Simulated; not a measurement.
# Si2Mg4O8, a composed functional: a self-consistent calculation at fixed positions

Program: an electronic-structure code (development build), plane waves with its own PAW datasets. The cell is strained, with displaced atoms. It was generated, and needn't be a real material.

## Input

Lengths are in Å, energies in eV and positions fractional. Keys for the starting density, mixing and convergence are left out.

```yaml
crystal:
  lattice:
    - [0.01124, 3.988665, 3.817505]
    - [3.967163, 0.003036, 3.825709]
    - [3.903067, 3.932774, 0.067131]
  atoms:
    - { symbol: Si, position: [0.105742, 0.070545, 0.206946] }
    - { symbol: Si, position: [0.895284, 0.859837, 0.873363] }
    - { symbol: Mg, position: [0.49163, 0.476177, 0.528292] }
    - { symbol: Mg, position: [0.008058, 0.475369, 0.486253] }
    - { symbol: Mg, position: [0.534886, 0.511674, 0.965437] }
    - { symbol: Mg, position: [0.456773, 0.031724, 0.555633] }
    - { symbol: O, position: [0.265785, 0.265692, 0.180797] }
    - { symbol: O, position: [0.264389, 0.77337, 0.729107] }
    - { symbol: O, position: [0.253984, 0.299388, 0.746108] }
    - { symbol: O, position: [0.762526, 0.265597, 0.721969] }
    - { symbol: O, position: [0.738288, 0.240088, 0.251416] }
    - { symbol: O, position: [0.759673, 0.757429, 0.754137] }
    - { symbol: O, position: [0.244415, 0.740636, 0.275731] }
    - { symbol: O, position: [0.739064, 0.732968, 0.246747] }
kpoints:
  mp_grid: { grid: [4, 4, 4], shift: [0.0, 0.0, 0.0] }
magnetization:
  spin_polarized: false
scf:
  occupations: { method: fermi_dirac }
  lower_state_search: "off"
hamiltonian:
  pseudopotentials: { kind: paw }
  xc:
    exchange: { pbe: { weight: 1.0, kappa: 0.774, mu: 0.1217 } }
    correlation: { pbe: { weight: 1.0, beta: 0.0568 } }
basis:
  ecutwfc: 420
```

## Result

- Free energy: -13373.0763 eV per cell, -955.2197 eV per atom (its zero depends on the PAW datasets)
- Energy extrapolated to zero smearing: -13373.0763 eV per cell
- Valence electrons: 96
- k-points at the start of the run: 36
- Spin: not polarised

Electrons near each atom are the smooth valence density's integral over a sphere (radii in Å: Si 1.40, Mg 1.40, O 0.95). The spheres may overlap, only waves up to 11 Å⁻¹ are summed, and the values aren't ionic charges.

| Atom | Electrons |
|---|---|
| Si 1 | 6.60 |
| Si 2 | 6.37 |
| Mg 3 | 12.01 |
| Mg 4 | 10.89 |
| Mg 5 | 10.79 |
| Mg 6 | 11.03 |
| O 7 | 5.90 |
| O 8 | 5.96 |
| O 9 | 5.95 |
| O 10 | 5.93 |
| O 11 | 5.89 |
| O 12 | 5.96 |
| O 13 | 6.01 |
| O 14 | 5.88 |

Long-wave Fourier components of the smooth valence density, as the integral over the cell of the density times exp(-iG·r), in electrons:

| h k l | d, Å | Re | Im |
|---|---|---|---|
| 1 1 1 | 4.525 | 9.28 | -1.38 |
| 0 1 0 | 4.518 | -15.6 | -2.79 |
| 1 0 0 | 4.504 | -13.8 | -1.27 |
| 0 0 1 | 4.420 | -14.2 | 5.32 |
| 1 0 1 | 3.959 | -0.04 | -1.85 |
| 0 1 1 | 3.929 | 0.74 | 2.22 |
| 1 1 0 | 3.787 | 0.33 | -0.47 |
| 1 -1 0 | 2.808 | 1.91 | -3.08 |
| 1 1 2 | 2.770 | -0.79 | 3.84 |
| 2 1 1 | 2.758 | -0.94 | 4.18 |
| 1 2 1 | 2.754 | -0.54 | -2.69 |
| 0 1 -1 | 2.716 | 0.68 | 2.44 |
| 1 0 -1 | 2.700 | -0.39 | 7.78 |
| 2 0 1 | 2.390 | -15.9 | -2.15 |

This state isn't known to be the ground state.
